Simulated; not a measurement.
# CRh2B2Pr, r2SCAN: a self-consistent calculation at fixed positions

Program: an electronic-structure code (development build), plane waves with its own PAW datasets. The cell is a known structure type with other elements put in, at an estimated volume. It was generated, and needn't be a real material.

## Input

Lengths are in Å, energies in eV and positions fractional. Keys for the starting density, mixing and convergence are left out.

```yaml
crystal:
  lattice:
    - [0.0, 3.78745514, 0.0]
    - [3.78745514, 0.0, 0.0]
    - [1.89372757, 1.89372757, -5.0144599]
  atoms:
    - { symbol: C, position: [0.0, 0.0, 0.0] }
    - { symbol: Rh, position: [0.75, 0.25, 0.5] }
    - { symbol: Rh, position: [0.25, 0.75, 0.5] }
    - { symbol: B, position: [0.14772, 0.14772, 0.70456] }
    - { symbol: B, position: [0.85228, 0.85228, 0.29544] }
    - { symbol: Pr, position: [0.5, 0.5, 0.0] }
kpoints:
  mp_grid: { grid: [5, 5, 4], shift: [0.5, 0.5, 0.0] }
magnetization:
  spin_polarized: false
scf:
  occupations: { method: fermi_dirac }
  lower_state_search: standard
hamiltonian:
  pseudopotentials: { kind: paw }
  xc: r2scan
basis:
  ecutwfc: 500
```

## Result

- Free energy: -20346.9736 eV per cell, -3391.1623 eV per atom (its zero depends on the PAW datasets)
- Energy extrapolated to zero smearing: -20346.8497 eV per cell
- Valence electrons: 57
- k-points at the start of the run: 33
- Spin: not polarised

Electrons near each atom are the smooth valence density's integral over a sphere (radii in Å: C 1.06, Rh 1.40, B 1.15, Pr 1.40). The spheres may overlap, only waves up to 11 Å⁻¹ are summed, and the values aren't ionic charges.

| Atom | Electrons |
|---|---|
| C 1 | 4.25 |
| Rh 2 | 16.82 |
| Rh 3 | 16.82 |
| B 4 | 3.57 |
| B 5 | 3.57 |
| Pr 6 | 10.44 |

Long-wave Fourier components of the smooth valence density, as its integral over the cell times exp(-iG·r), in electrons:

| h k l | d, Å | Re | Im |
|---|---|---|---|
| 0 0 1 | 5.014 | -17.3 | 0.00 |
| 0 1 0 | 3.543 | -1.99 | 0.00 |
| 0 1 1 | 3.543 | -1.99 | 0.00 |
| 1 0 0 | 3.543 | -1.99 | 0.00 |
| 1 0 1 | 3.543 | -1.99 | 0.00 |
| 1 1 1 | 2.678 | -10.3 | 0.00 |
| 1 -1 0 | 2.678 | -10.3 | 0.00 |
| 0 0 2 | 2.507 | 22.3 | 0.00 |
| 0 1 2 | 2.506 | -3.99 | 0.00 |
| 0 1 -1 | 2.506 | -3.99 | 0.00 |
| 1 0 2 | 2.506 | -3.99 | 0.00 |
| 1 0 -1 | 2.506 | -3.99 | 0.00 |
| 1 1 0 | 2.362 | 21.7 | 0.00 |
| 1 1 2 | 2.362 | 21.7 | 0.00 |

This state isn't known to be the ground state.
